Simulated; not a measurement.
# In4Ho8, PBE: a self-consistent calculation at fixed positions

Program: an electronic-structure code (development build), plane waves with its own PAW datasets. The cell matches entry 1541159 of the Crystallography Open Database, at 0.978 times its volume per atom.

## Input

Lengths are in Å, energies in eV and positions fractional. Keys for the starting density, mixing and convergence are left out.

```yaml
crystal:
  lattice:
    - [2.63038883, 4.55596248, 0.0]
    - [-2.63038883, 4.55596248, 6.57894986]
    - [5.26077765, 0.0, 6.57894986]
  atoms:
    - { symbol: In, position: [0.375, 0.2917, 0.9583] }
    - { symbol: In, position: [0.875, 0.7917, 0.4583] }
    - { symbol: In, position: [0.12495, 0.20835, 0.54165] }
    - { symbol: In, position: [0.62495, 0.70835, 0.04165] }
    - { symbol: Ho, position: [0.0, 0.0, 0.0], spin: 4.0 }
    - { symbol: Ho, position: [0.5, 0.5, 0.5], spin: -4.0 }
    - { symbol: Ho, position: [0.25, 0.75, 0.75], spin: 4.0 }
    - { symbol: Ho, position: [0.75, 0.25, 0.25], spin: -4.0 }
    - { symbol: Ho, position: [0.125, 0.5417, 0.2083], spin: 4.0 }
    - { symbol: Ho, position: [0.625, 0.0417, 0.7083], spin: -4.0 }
    - { symbol: Ho, position: [0.37495, 0.95835, 0.29165], spin: 4.0 }
    - { symbol: Ho, position: [0.87495, 0.45835, 0.79165], spin: -4.0 }
kpoints:
  mp_grid: { grid: [4, 3, 3], shift: [0.5, 0.0, 0.0] }
magnetization:
  spin_polarized: true
scf:
  occupations: { method: fermi_dirac, width: 0.0669 }
hamiltonian:
  pseudopotentials: { kind: paw }
  xc: pbe
basis:
  ecutwfc: 420
```

## Result

- Free energy: -112950.0541 eV per cell, -9412.5045 eV per atom (its zero depends on the PAW datasets)
- Energy extrapolated to zero smearing: -112949.8425 eV per cell
- Valence electrons: 220
- k-points at the start of the run: 18
- Spin: collinear

Electrons near each atom are the smooth valence density's integral over a sphere (radii in Å: In 1.40, Ho 1.40). The spheres may overlap, only waves up to 11 Å⁻¹ are summed, and the values aren't ionic charges. The spin moments are the program's own, from other spheres that don't overlap.

| Atom | Electrons | Spin moment, μB |
|---|---|---|
| In 1 | 11.64 | 0.00 |
| In 2 | 11.64 | 0.00 |
| In 3 | 11.64 | 0.00 |
| In 4 | 11.64 | 0.00 |
| Ho 5 | 18.90 | 3.53 |
| Ho 6 | 18.90 | -3.53 |
| Ho 7 | 18.90 | 3.53 |
| Ho 8 | 18.90 | -3.53 |
| Ho 9 | 18.93 | 3.57 |
| Ho 10 | 18.93 | -3.57 |
| Ho 11 | 18.93 | 3.57 |
| Ho 12 | 18.93 | -3.57 |

Long-wave Fourier components of the smooth valence density, as its integral over the cell times exp(-iG·r), in electrons:

| h k l | d, Å | Re | Im |
|---|---|---|---|
| 1 0 1 | 4.556 | 13.4 | -0.02 |
| 0 1 -1 | 4.556 | 13.5 | 0.02 |
| 1 1 0 | 4.556 | 13.5 | 0.00 |
| 1 -1 0 | 3.745 | -22.0 | -0.01 |
| 0 2 0 | 3.745 | 22.0 | -0.01 |
| 1 1 2 | 3.745 | 22.0 | 0.01 |
| 0 0 2 | 3.745 | -22.0 | -0.01 |
| 1 0 -1 | 3.745 | 22.0 | 0.00 |
| 1 2 1 | 3.745 | -22.0 | 0.00 |
| 0 2 2 | 3.289 | -32.9 | 0.00 |
| 1 -2 -1 | 2.667 | 87.6 | 0.01 |
| 0 3 1 | 2.667 | 87.6 | -0.01 |
| 1 2 3 | 2.667 | 87.6 | 0.01 |
| 0 1 3 | 2.667 | 87.7 | 0.01 |

This state isn't known to be the ground state. An open f shell has many self-consistent states, and a run often ends in a higher one.
